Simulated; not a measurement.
# H4Cl4O6W2, PBE: a self-consistent calculation at fixed positions

Program: an electronic-structure code (development build), plane waves with its own PAW datasets. The cell is a known structure type with other elements put in, at an estimated volume. It was generated, and needn't be a real material.

## Input

Lengths are in Å, energies in eV and positions fractional. Keys for the starting density, mixing and convergence are left out.

```yaml
crystal:
  lattice:
    - [9.283682, 0.0, 0.0]
    - [0.0, 3.912624, 0.0]
    - [0.0, 0.0, 6.953206]
  atoms:
    - { symbol: H, position: [0.117324, 0.215257, 0.041424] }
    - { symbol: H, position: [0.382676, 0.784743, 0.541424] }
    - { symbol: H, position: [0.882676, 0.215257, 0.041424] }
    - { symbol: H, position: [0.617324, 0.784743, 0.541424] }
    - { symbol: Cl, position: [0.2487, 0.2325, 0.1954] }
    - { symbol: Cl, position: [0.2513, 0.7675, 0.6954] }
    - { symbol: Cl, position: [0.7513, 0.2325, 0.1954] }
    - { symbol: Cl, position: [0.7487, 0.7675, 0.6954] }
    - { symbol: O, position: [0.0, 0.748, 0.213] }
    - { symbol: O, position: [0.5, 0.252, 0.713] }
    - { symbol: O, position: [0.0, 0.274, 0.49] }
    - { symbol: O, position: [0.5, 0.726, 0.99] }
    - { symbol: O, position: [0.0, 0.256, 0.919] }
    - { symbol: O, position: [0.5, 0.744, 0.419] }
    - { symbol: W, position: [0.0, 0.3215, 0.25] }
    - { symbol: W, position: [0.5, 0.6785, 0.75] }
kpoints:
  mp_grid: { grid: [2, 5, 3], shift: [0.0, 0.0, 0.0] }
magnetization:
  spin_polarized: false
scf:
  occupations: { method: fermi_dirac, width: 0.0164 }
  lower_state_search: "off"
hamiltonian:
  pseudopotentials: { kind: paw }
  xc: pbe
basis:
  ecutwfc: 420
```

## Result

- Free energy: -28553.2175 eV per cell, -1784.5761 eV per atom (its zero depends on the PAW datasets)
- Energy extrapolated to zero smearing: -28553.2175 eV per cell
- Valence electrons: 96
- k-points at the start of the run: 12
- Spin: not polarised

Electrons near each atom are the smooth valence density's integral over a sphere (radii in Å: H 0.66, Cl 1.28, O 0.95, W 1.40). The spheres may overlap, only waves up to 11 Å⁻¹ are summed, and the values aren't ionic charges.

| Atom | Electrons |
|---|---|
| H 1 | 0.67 |
| H 2 | 0.67 |
| H 3 | 0.67 |
| H 4 | 0.67 |
| Cl 5 | 6.26 |
| Cl 6 | 6.26 |
| Cl 7 | 6.26 |
| Cl 8 | 6.26 |
| O 9 | 5.86 |
| O 10 | 5.86 |
| O 11 | 5.75 |
| O 12 | 5.75 |
| O 13 | 5.50 |
| O 14 | 5.50 |
| W 15 | 13.96 |
| W 16 | 13.96 |

Long-wave Fourier components of the smooth valence density, as its integral over the cell times exp(-iG·r), in electrons:

| h k l | d, Å | Re | Im |
|---|---|---|---|
| 1 0 1 | 5.565 | 3.67 | -28.7 |
| 1 0 -1 | 5.565 | 3.67 | 28.7 |
| 2 0 0 | 4.642 | 31.9 | 0.00 |
| 0 1 0 | 3.913 | -7.40 | 0.00 |
| 1 1 0 | 3.606 | 0.00 | -27.1 |
| 1 -1 0 | 3.606 | 0.00 | 27.1 |
| 0 0 2 | 3.477 | -21.1 | -6.57 |
| 0 1 1 | 3.410 | -17.0 | -4.37 |
| 0 1 -1 | 3.410 | 17.0 | -4.37 |
| 1 1 1 | 3.201 | 1.38 | 6.66 |
| 1 1 -1 | 3.201 | 1.38 | -6.66 |
| 1 -1 1 | 3.201 | 1.38 | 6.66 |
| 1 -1 -1 | 3.201 | 1.38 | -6.66 |
| 2 1 0 | 2.992 | -9.53 | 0.00 |

This state isn't known to be the ground state.
